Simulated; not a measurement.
# Tb2Te2, PBE: a self-consistent calculation at fixed positions

Program: an electronic-structure code (development build), plane waves with its own PAW datasets. The cell is disordered. It was generated, and needn't be a real material.

## Input

Lengths are in Å, energies in eV and positions fractional. Keys for the starting density, mixing and convergence are left out.

```yaml
crystal:
  lattice:
    - [5.034673, 0.00614, -0.286409]
    - [0.114942, 4.967178, -0.818624]
    - [0.483724, 0.00147, 4.814]
  atoms:
    - { symbol: Tb, position: [0.815559, 0.236221, 0.467626] }
    - { symbol: Tb, position: [0.295725, 0.707843, 0.590813] }
    - { symbol: Te, position: [0.688656, 0.706812, 0.076475] }
    - { symbol: Te, position: [0.206304, 0.264861, 0.96] }
kpoints:
  mp_grid: { grid: [4, 4, 4], shift: [0.5, 0.0, 0.0] }
magnetization:
  spin_polarized: false
scf:
  occupations: { method: fermi_dirac }
  lower_state_search: "off"
hamiltonian:
  pseudopotentials: { kind: paw }
  xc: pbe
basis:
  ecutwfc: 420
```

## Result

- Free energy: -33841.1475 eV per cell, -8460.2869 eV per atom (its zero depends on the PAW datasets)
- Energy extrapolated to zero smearing: -33840.3162 eV per cell
- Valence electrons: 70
- k-points at the start of the run: 32
- Spin: not polarised

Electrons near each atom are the smooth valence density's integral over a sphere (radii in Å: Tb 1.40, Te 1.40). The spheres may overlap, only waves up to 11 Å⁻¹ are summed, and the values aren't ionic charges.

| Atom | Electrons |
|---|---|
| Tb 1 | 16.89 |
| Tb 2 | 16.91 |
| Te 3 | 14.19 |
| Te 4 | 14.21 |

Long-wave Fourier components of the smooth valence density, as its integral over the cell times exp(-iG·r), in electrons:

| h k l | d, Å | Re | Im |
|---|---|---|---|
| 1 0 0 | 5.034 | 0.43 | -1.14 |
| 0 1 0 | 4.967 | -7.35 | -0.90 |
| 0 0 1 | 4.771 | -3.91 | 2.41 |
| 0 1 -1 | 3.756 | 0.21 | 2.02 |
| 1 1 0 | 3.610 | 6.36 | -13.2 |
| 1 0 1 | 3.551 | 13.7 | -2.81 |
| 1 -1 0 | 3.466 | -1.86 | 18.0 |
| 1 0 -1 | 3.381 | -18.6 | -1.88 |
| 0 1 1 | 3.194 | -3.40 | -0.04 |
| 1 -1 1 | 3.022 | 32.9 | -11.9 |
| 1 1 -1 | 2.999 | -33.4 | -8.03 |
| 1 1 1 | 2.772 | -36.5 | 2.33 |
| 1 -1 -1 | 2.627 | 33.5 | -1.03 |
| 2 0 0 | 2.517 | -27.8 | 3.31 |

This state isn't known to be the ground state.
